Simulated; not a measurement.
# Y8Hg24, r2SCAN: a self-consistent calculation at fixed positions

Program: an electronic-structure code (development build), plane waves with its own PAW datasets. The cell is disordered. It was generated, and needn't be a real material.

## Input

Lengths are in Å, energies in eV and positions fractional. Keys for the starting density, mixing and convergence are left out.

```yaml
crystal:
  lattice:
    - [8.906649, 0.866993, -0.558469]
    - [-0.13225, 8.81111, -0.31827]
    - [0.423039, -0.783497, 9.588434]
  atoms:
    - { symbol: "Y", position: [0.037342, 0.416358, 0.55846] }
    - { symbol: "Y", position: [0.602026, 0.809662, 0.606944] }
    - { symbol: "Y", position: [0.116347, 0.88151, 0.245993] }
    - { symbol: "Y", position: [0.678248, 0.415974, 0.718929] }
    - { symbol: "Y", position: [0.70647, 0.418654, 0.06588] }
    - { symbol: "Y", position: [0.192084, 0.201806, 0.791263] }
    - { symbol: "Y", position: [0.454534, 0.978632, 0.186475] }
    - { symbol: "Y", position: [0.005843, 0.780483, 0.528391] }
    - { symbol: Hg, position: [0.39093, 0.452179, 0.878512] }
    - { symbol: Hg, position: [0.720074, 0.372875, 0.411155] }
    - { symbol: Hg, position: [0.28195, 0.961938, 0.548256] }
    - { symbol: Hg, position: [0.854924, 0.043525, 0.796153] }
    - { symbol: Hg, position: [0.933351, 0.184244, 0.290497] }
    - { symbol: Hg, position: [0.875285, 0.715759, 0.784398] }
    - { symbol: Hg, position: [0.23356, 0.181626, 0.375286] }
    - { symbol: Hg, position: [0.367835, 0.498906, 0.570055] }
    - { symbol: Hg, position: [0.295155, 0.727792, 0.800716] }
    - { symbol: Hg, position: [0.919122, 0.113581, 0.550056] }
    - { symbol: Hg, position: [0.344216, 0.666238, 0.089297] }
    - { symbol: Hg, position: [0.0833, 0.546293, 0.996417] }
    - { symbol: Hg, position: [0.076884, 0.996967, 0.975602] }
    - { symbol: Hg, position: [0.695372, 0.077673, 0.022991] }
    - { symbol: Hg, position: [0.448858, 0.979204, 0.862305] }
    - { symbol: Hg, position: [0.945249, 0.514888, 0.276288] }
    - { symbol: Hg, position: [0.244251, 0.513979, 0.302328] }
    - { symbol: Hg, position: [0.403425, 0.305208, 0.10969] }
    - { symbol: Hg, position: [0.613209, 0.720782, 0.905784] }
    - { symbol: Hg, position: [0.109615, 0.283816, 0.112394] }
    - { symbol: Hg, position: [0.74536, 0.979835, 0.351596] }
    - { symbol: Hg, position: [0.513957, 0.151075, 0.481027] }
    - { symbol: Hg, position: [0.857728, 0.815571, 0.050889] }
    - { symbol: Hg, position: [0.660276, 0.646509, 0.319785] }
kpoints:
  mp_grid: { grid: [2, 2, 2], shift: [0.5, 0.5, 0.0] }
magnetization:
  spin_polarized: false
scf:
  occupations: { method: fermi_dirac }
  lower_state_search: "off"
hamiltonian:
  pseudopotentials: { kind: paw }
  xc: r2scan
basis:
  ecutwfc: 500
```

## Result

- Free energy: -362742.4511 eV per cell, -11335.7016 eV per atom (its zero depends on the PAW datasets)
- Energy extrapolated to zero smearing: -362742.1444 eV per cell
- Valence electrons: 568
- k-points at the start of the run: 4
- Spin: not polarised

Electrons near each atom are the smooth valence density's integral over a sphere (radii in Å: Y 1.40, Hg 1.40). The spheres may overlap, only waves up to 11 Å⁻¹ are summed, and the values aren't ionic charges.

| Atom | Electrons |
|---|---|
| Y 1 | 8.91 |
| Y 2 | 8.77 |
| Y 3 | 8.94 |
| Y 4 | 8.81 |
| Y 5 | 8.82 |
| Y 6 | 8.82 |
| Y 7 | 8.85 |
| Y 8 | 8.89 |
| Hg 9 | 18.87 |
| Hg 10 | 18.80 |
| Hg 11 | 18.74 |
| Hg 12 | 18.81 |
| Hg 13 | 18.95 |
| Hg 14 | 18.83 |
| Hg 15 | 18.85 |
| Hg 16 | 18.64 |
| Hg 17 | 18.69 |
| Hg 18 | 18.88 |
| Hg 19 | 18.83 |
| Hg 20 | 18.68 |
| Hg 21 | 18.81 |
| Hg 22 | 18.82 |
| Hg 23 | 18.80 |
| Hg 24 | 18.87 |
| Hg 25 | 18.75 |
| Hg 26 | 18.79 |
| Hg 27 | 18.87 |
| Hg 28 | 18.90 |
| Hg 29 | 18.81 |
| Hg 30 | 18.72 |
| Hg 31 | 18.83 |
| Hg 32 | 18.73 |

Long-wave Fourier components of the smooth valence density, as the integral over the cell of the density times exp(-iG·r), in electrons:

| h k l | d, Å | Re | Im |
|---|---|---|---|
| 0 0 1 | 9.561 | 28.7 | -32.7 |
| 1 0 0 | 8.933 | 10.5 | -8.41 |
| 0 1 0 | 8.727 | 10.4 | -5.93 |
| 0 1 -1 | 6.854 | 42.0 | 17.2 |
| 1 0 -1 | 6.582 | -5.35 | 13.5 |
| 1 1 0 | 6.514 | 0.83 | 24.5 |
| 1 0 1 | 6.474 | 3.89 | -40.6 |
| 0 1 1 | 6.103 | -57.1 | 70.2 |
| 1 -1 0 | 6.003 | 31.9 | 49.7 |
| 1 1 -1 | 5.649 | -7.17 | 3.56 |
| 1 -1 1 | 5.249 | 21.9 | 32.5 |
| 1 1 1 | 5.152 | -14.5 | 55.9 |
| 1 -1 -1 | 4.934 | 9.45 | 14.5 |
| 0 0 2 | 4.781 | 31.5 | 46.2 |

This state isn't known to be the ground state.
